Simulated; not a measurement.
# O2IrK, a composed functional: a self-consistent calculation at fixed positions

Program: an electronic-structure code (development build), plane waves with its own PAW datasets. The cell is a known structure type with other elements put in, then strained and with its atoms displaced. It was generated, and needn't be a real material.

## Input

Lengths are in Å, energies in eV and positions fractional. Keys for the starting density, mixing and convergence are left out.

```yaml
crystal:
  lattice:
    - [-0.022777, 3.247545, -0.009835]
    - [3.065672, -1.644997, -0.009269]
    - [-0.794178, 1.647412, -5.796444]
  atoms:
    - { symbol: O, position: [0.285942, 0.764839, 0.197039] }
    - { symbol: O, position: [0.684822, 0.235306, 0.80049] }
    - { symbol: Ir, position: [0.989889, 0.019923, 0.99567] }
    - { symbol: K, position: [0.521256, 0.54123, 0.507275] }
kpoints:
  mp_grid: { grid: [4, 4, 2], shift: [0, 0, 0] }
magnetization:
  spin_polarized: false
scf:
  occupations: { method: fermi_dirac }
hamiltonian:
  pseudopotentials: { kind: paw }
  xc:
    exchange: pbe
    correlation: pbe
    exx: { coeff: 0.26, omega: 0.276 }
basis:
  ecutwfc: 420
```

## Result

The hybrid ran on the mesh above. Its free energy and density were then corrected to a 6×6×3 mesh, by adding the change that a PBE run showed between the two meshes.

- Free energy: -14607.5902 eV per cell, -3651.8976 eV per atom (its zero depends on the PAW datasets)
- Valence electrons: 38
- k-points at the start of the run: 20
- Spin: not polarised

Electrons near each atom are the smooth valence density's integral over a sphere (radii in Å: O 0.95, Ir 1.40, K 1.40). The spheres may overlap, only waves up to 11 Å⁻¹ are summed, and the values aren't ionic charges.

| Atom | Electrons |
|---|---|
| O 1 | 5.58 |
| O 2 | 5.61 |
| Ir 3 | 15.64 |
| K 4 | 7.95 |

Long-wave Fourier components of the smooth valence density, as its integral over the cell times exp(-iG·r), in electrons:

| h k l | d, Å | Re | Im |
|---|---|---|---|
| 0 0 1 | 5.795 | 10.6 | 0.75 |
| 0 1 0 | 3.029 | 5.76 | 0.07 |
| 0 0 2 | 2.897 | 7.28 | -0.04 |
| 0 1 -1 | 2.839 | 6.05 | -2.39 |
| 1 -1 1 | 2.837 | 3.48 | 1.53 |
| 1 0 0 | 2.800 | 1.85 | 0.98 |
| 1 -1 0 | 2.750 | 5.33 | 1.53 |
| 1 0 1 | 2.730 | 5.17 | -0.84 |
| 0 1 1 | 2.552 | 20.0 | -2.04 |
| 1 -1 2 | 2.385 | 17.9 | 2.68 |
| 1 0 -1 | 2.355 | 17.1 | 0.42 |
| 0 1 -2 | 2.244 | -1.29 | -0.57 |
| 1 -1 -1 | 2.237 | -0.19 | 0.22 |
| 1 0 2 | 2.233 | 1.25 | 1.37 |

This state isn't known to be the ground state.
